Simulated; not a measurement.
# PbTiO3, PBE: a self-consistent calculation at fixed positions

Program: an electronic-structure code (development build), plane waves with its own PAW datasets. The cell matches entry 2107525 of the Crystallography Open Database, at 0.995 times its volume per atom.

## Input

Lengths are in Å, energies in eV and positions fractional. Keys for the starting density, mixing and convergence are left out.

```yaml
crystal:
  lattice:
    - [3.9272129, 0.0, 0.0]
    - [0.0, 3.9272129, 0.0]
    - [0.0, 0.0, 4.06138444]
  atoms:
    - { symbol: Pb, position: [0.0, 0.0, 0.0] }
    - { symbol: Ti, position: [0.5, 0.5, 0.5284] }
    - { symbol: O, position: [0.5, 0.5, 0.084] }
    - { symbol: O, position: [0.5, 0.0, 0.582] }
    - { symbol: O, position: [0.0, 0.5, 0.582] }
kpoints:
  mp_grid: { grid: [5, 5, 5], shift: [0.5, 0.5, 0.5] }
magnetization:
  spin_polarized: false
scf:
  occupations: { method: fermi_dirac }
  lower_state_search: "off"
hamiltonian:
  pseudopotentials: { kind: paw }
  xc: pbe
basis:
  ecutwfc: 420
```

## Result

- Free energy: -16112.4196 eV per cell, -3222.4839 eV per atom (its zero depends on the PAW datasets)
- Energy extrapolated to zero smearing: -16112.4196 eV per cell
- Valence electrons: 44
- k-points at the start of the run: 18
- Spin: not polarised

Electrons near each atom are the smooth valence density's integral over a sphere (radii in Å: Pb 1.40, Ti 1.40, O 0.95). The spheres may overlap, only waves up to 11 Å⁻¹ are summed, and the values aren't ionic charges.

| Atom | Electrons |
|---|---|
| Pb 1 | 11.81 |
| Ti 2 | 11.98 |
| O 3 | 5.69 |
| O 4 | 5.70 |
| O 5 | 5.70 |

Long-wave Fourier components of the smooth valence density, as its integral over the cell times exp(-iG·r), in electrons:

| h k l | d, Å | Re | Im |
|---|---|---|---|
| 0 0 1 | 4.061 | -3.60 | 3.99 |
| 0 1 0 | 3.927 | -4.35 | 0.00 |
| 1 0 0 | 3.927 | -4.35 | 0.00 |
| 0 1 1 | 2.823 | 9.98 | 0.97 |
| 0 1 -1 | 2.823 | 9.98 | -0.97 |
| 1 0 1 | 2.823 | 9.98 | 0.97 |
| 1 0 -1 | 2.823 | 9.98 | -0.97 |
| 1 1 0 | 2.777 | 9.30 | 0.00 |
| 1 -1 0 | 2.777 | 9.30 | 0.00 |
| 1 1 1 | 2.292 | 9.19 | -4.40 |
| 1 1 -1 | 2.292 | 9.19 | 4.40 |
| 1 -1 1 | 2.292 | 9.19 | -4.40 |
| 1 -1 -1 | 2.292 | 9.19 | 4.40 |
| 0 0 2 | 2.031 | 13.6 | -9.75 |

This state isn't known to be the ground state.
